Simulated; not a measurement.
# O2Bi2F2Ca2, PBE: a self-consistent calculation at fixed positions

Program: an electronic-structure code (development build), plane waves with its own PAW datasets. The cell is strained, with displaced atoms. It was generated, and needn't be a real material.

## Input

Lengths are in Å, energies in eV and positions fractional. Keys for the starting density, mixing and convergence are left out.

```yaml
crystal:
  lattice:
    - [2.676998, 2.628991, -0.005711]
    - [2.843095, -2.795088, -0.026221]
    - [0.080963, -0.052002, -13.465244]
  atoms:
    - { symbol: O, position: [0.226469, 0.264919, 0.00836] }
    - { symbol: O, position: [0.731925, 0.72975, 0.993921] }
    - { symbol: Bi, position: [0.257924, 0.717359, 0.911089] }
    - { symbol: Bi, position: [0.773419, 0.221305, 0.101029] }
    - { symbol: F, position: [0.253132, 0.259828, 0.49885] }
    - { symbol: F, position: [0.724192, 0.756119, 0.502655] }
    - { symbol: Ca, position: [0.231118, 0.733805, 0.591529] }
    - { symbol: Ca, position: [0.784244, 0.256853, 0.409726] }
kpoints:
  mp_grid: { grid: [5, 5, 2], shift: [0.0, 0.0, 0.0] }
magnetization:
  spin_polarized: false
scf:
  occupations: { method: fermi_dirac }
  lower_state_search: "off"
hamiltonian:
  pseudopotentials: { kind: paw }
  xc: pbe
basis:
  ecutwfc: 420
```

## Result

- Free energy: -31180.4443 eV per cell, -3897.5555 eV per atom (its zero depends on the PAW datasets)
- Energy extrapolated to zero smearing: -31180.3985 eV per cell
- Valence electrons: 76
- k-points at the start of the run: 26
- Spin: not polarised

Electrons near each atom are the smooth valence density's integral over a sphere (radii in Å: O 0.95, Bi 1.40, F 0.96, Ca 1.40). The spheres may overlap, only waves up to 11 Å⁻¹ are summed, and the values aren't ionic charges.

| Atom | Electrons |
|---|---|
| O 1 | 5.67 |
| O 2 | 5.67 |
| Bi 3 | 12.79 |
| Bi 4 | 12.70 |
| F 5 | 6.76 |
| F 6 | 6.75 |
| Ca 7 | 8.49 |
| Ca 8 | 8.50 |

Long-wave Fourier components of the smooth valence density, as its integral over the cell times exp(-iG·r), in electrons:

| h k l | d, Å | Re | Im |
|---|---|---|---|
| 0 0 1 | 13.464 | 5.75 | -0.86 |
| 0 0 2 | 6.732 | 40.9 | -1.10 |
| 0 0 3 | 4.488 | -4.79 | 0.48 |
| 0 1 0 | 3.986 | -2.51 | -0.09 |
| 0 1 1 | 3.836 | -18.7 | -1.86 |
| 0 1 -1 | 3.808 | 17.8 | 2.67 |
| 1 0 0 | 3.752 | 2.17 | -0.26 |
| 1 0 1 | 3.616 | 16.6 | -1.75 |
| 1 0 -1 | 3.611 | -16.3 | 1.13 |
| 0 1 2 | 3.450 | -7.52 | -1.69 |
| 0 1 -2 | 3.410 | 3.73 | 3.90 |
| 0 0 4 | 3.366 | 0.56 | 1.60 |
| 1 0 2 | 3.281 | 4.74 | -2.30 |
| 1 0 -2 | 3.273 | -4.46 | -0.11 |

This state isn't known to be the ground state.
